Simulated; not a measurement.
# F6Sn2, PBE: a self-consistent calculation at fixed positions

Program: an electronic-structure code (development build), plane waves with its own PAW datasets. The cell is a known structure type with other elements put in, then strained and with its atoms displaced. It was generated, and needn't be a real material.

## Input

Lengths are in Å, energies in eV and positions fractional. Keys for the starting density, mixing and convergence are left out.

```yaml
crystal:
  lattice:
    - [2.479458, 3.340659, -0.002696]
    - [2.552445, -3.393763, -0.002305]
    - [0.006234, 0.000354, -6.384512]
  atoms:
    - { symbol: F, position: [0.078547, 0.88616, 0.034515] }
    - { symbol: F, position: [0.867707, 0.109252, 0.541555] }
    - { symbol: F, position: [0.597922, 0.440435, 0.774299] }
    - { symbol: F, position: [0.409145, 0.569353, 0.32625] }
    - { symbol: F, position: [0.25566, 0.744289, 0.692637] }
    - { symbol: F, position: [0.767431, 0.263682, 0.200156] }
    - { symbol: Sn, position: [0.290712, 0.633348, 0.93834] }
    - { symbol: Sn, position: [0.616706, 0.339657, 0.419655] }
kpoints:
  mp_grid: { grid: [5, 5, 3], shift: [0.0, 0.5, 0.0] }
magnetization:
  spin_polarized: false
scf:
  occupations: { method: fermi_dirac }
  lower_state_search: "off"
hamiltonian:
  pseudopotentials: { kind: paw }
  xc: pbe
basis:
  ecutwfc: 420
```

## Result

- Free energy: -16887.6139 eV per cell, -2110.9517 eV per atom (its zero depends on the PAW datasets)
- Energy extrapolated to zero smearing: -16887.5908 eV per cell
- Valence electrons: 70
- k-points at the start of the run: 38
- Spin: not polarised

Electrons near each atom are the smooth valence density's integral over a sphere (radii in Å: F 0.96, Sn 1.40). The spheres may overlap, only waves up to 11 Å⁻¹ are summed, and the values aren't ionic charges.

| Atom | Electrons |
|---|---|
| F 1 | 6.91 |
| F 2 | 6.80 |
| F 3 | 6.74 |
| F 4 | 7.02 |
| F 5 | 6.96 |
| F 6 | 7.02 |
| Sn 7 | 14.11 |
| Sn 8 | 15.06 |

Long-wave Fourier components of the smooth valence density, as its integral over the cell times exp(-iG·r), in electrons:

| h k l | d, Å | Re | Im |
|---|---|---|---|
| 0 0 1 | 6.385 | -1.50 | -0.26 |
| 0 1 0 | 4.072 | -14.6 | -0.51 |
| 1 0 0 | 3.990 | -9.90 | -1.20 |
| 0 1 1 | 3.436 | -11.1 | 14.6 |
| 0 1 -1 | 3.431 | 11.0 | 14.9 |
| 1 0 1 | 3.386 | 15.8 | -13.2 |
| 1 0 -1 | 3.381 | -2.56 | -15.2 |
| 1 -1 0 | 3.367 | -9.10 | -0.19 |
| 0 0 2 | 3.192 | 3.19 | 6.85 |
| 1 -1 1 | 2.978 | -2.22 | -0.96 |
| 1 -1 -1 | 2.978 | -1.43 | 0.79 |
| 1 1 0 | 2.515 | 42.2 | 5.52 |
| 0 1 2 | 2.514 | 9.17 | -12.8 |
| 0 1 -2 | 2.510 | 8.22 | 16.0 |

This state isn't known to be the ground state.
